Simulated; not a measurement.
# Au2Br6Cs2, a composed functional: a self-consistent calculation at fixed positions

Program: an electronic-structure code (development build), plane waves with its own PAW datasets. The cell matches entry 2206091 of the Crystallography Open Database, at 1.023 times its volume per atom.

## Input

Lengths are in Å, energies in eV and positions fractional. Keys for the starting density, mixing and convergence are left out.

```yaml
crystal:
  lattice:
    - [0.0, 7.819039, 0.0]
    - [7.819039, 0.0, 0.0]
    - [3.90952, 3.90952, -5.697553]
  atoms:
    - { symbol: Au, position: [0.0, 0.0, 0.0] }
    - { symbol: Au, position: [0.5, 0.5, 0.0] }
    - { symbol: Br, position: [0.222, 0.222, 0.0] }
    - { symbol: Br, position: [0.222, 0.778, 0.0] }
    - { symbol: Br, position: [0.778, 0.778, 0.0] }
    - { symbol: Br, position: [0.778, 0.222, 0.0] }
    - { symbol: Br, position: [0.7122, 0.7122, 0.5756] }
    - { symbol: Br, position: [0.2878, 0.2878, 0.4244] }
    - { symbol: Cs, position: [0.75, 0.25, 0.5] }
    - { symbol: Cs, position: [0.25, 0.75, 0.5] }
kpoints:
  mp_grid: { grid: [3, 3, 3], shift: [0.0, 0.0, 0.0] }
magnetization:
  spin_polarized: false
scf:
  occupations: { method: fermi_dirac, width: 0.1455 }
  lower_state_search: "off"
hamiltonian:
  pseudopotentials: { kind: paw }
  xc:
    exchange: { pbe: { weight: 1.0, kappa: 1.281, mu: 0.1062 } }
    correlation: pbesol
basis:
  ecutwfc: 420
```

## Result

- Free energy: -53474.6236 eV per cell, -5347.4624 eV per atom (its zero depends on the PAW datasets)
- Energy extrapolated to zero smearing: -53474.6112 eV per cell
- Valence electrons: 98
- k-points at the start of the run: 6
- Spin: not polarised

Electrons near each atom are the smooth valence density's integral over a sphere (radii in Å: Au 1.40, Br 1.40, Cs 1.40). The spheres may overlap, only waves up to 11 Å⁻¹ are summed, and the values aren't ionic charges.

| Atom | Electrons |
|---|---|
| Au 1 | 17.94 |
| Au 2 | 17.83 |
| Br 3 | 6.08 |
| Br 4 | 6.08 |
| Br 5 | 6.08 |
| Br 6 | 6.08 |
| Br 7 | 6.12 |
| Br 8 | 6.12 |
| Cs 9 | 6.67 |
| Cs 10 | 6.67 |

Long-wave Fourier components of the smooth valence density, as its integral over the cell times exp(-iG·r), in electrons:

| h k l | d, Å | Re | Im |
|---|---|---|---|
| 0 1 0 | 6.447 | 1.26 | 0.00 |
| 0 1 1 | 6.447 | 1.26 | 0.00 |
| 1 0 0 | 6.447 | 1.26 | 0.00 |
| 1 0 1 | 6.447 | 1.26 | 0.00 |
| 0 0 1 | 5.698 | 32.2 | 0.00 |
| 1 1 1 | 5.529 | 31.5 | 0.00 |
| 1 -1 0 | 5.529 | 31.5 | 0.00 |
| 1 1 0 | 3.968 | 30.4 | 0.00 |
| 1 1 2 | 3.968 | 30.4 | 0.00 |
| 1 -1 1 | 3.968 | 30.4 | 0.00 |
| 1 -1 -1 | 3.968 | 30.4 | 0.00 |
| 0 2 1 | 3.909 | 29.8 | 0.00 |
| 2 0 1 | 3.909 | 29.8 | 0.00 |
| 0 1 2 | 3.417 | 7.01 | 0.00 |

This state isn't known to be the ground state.
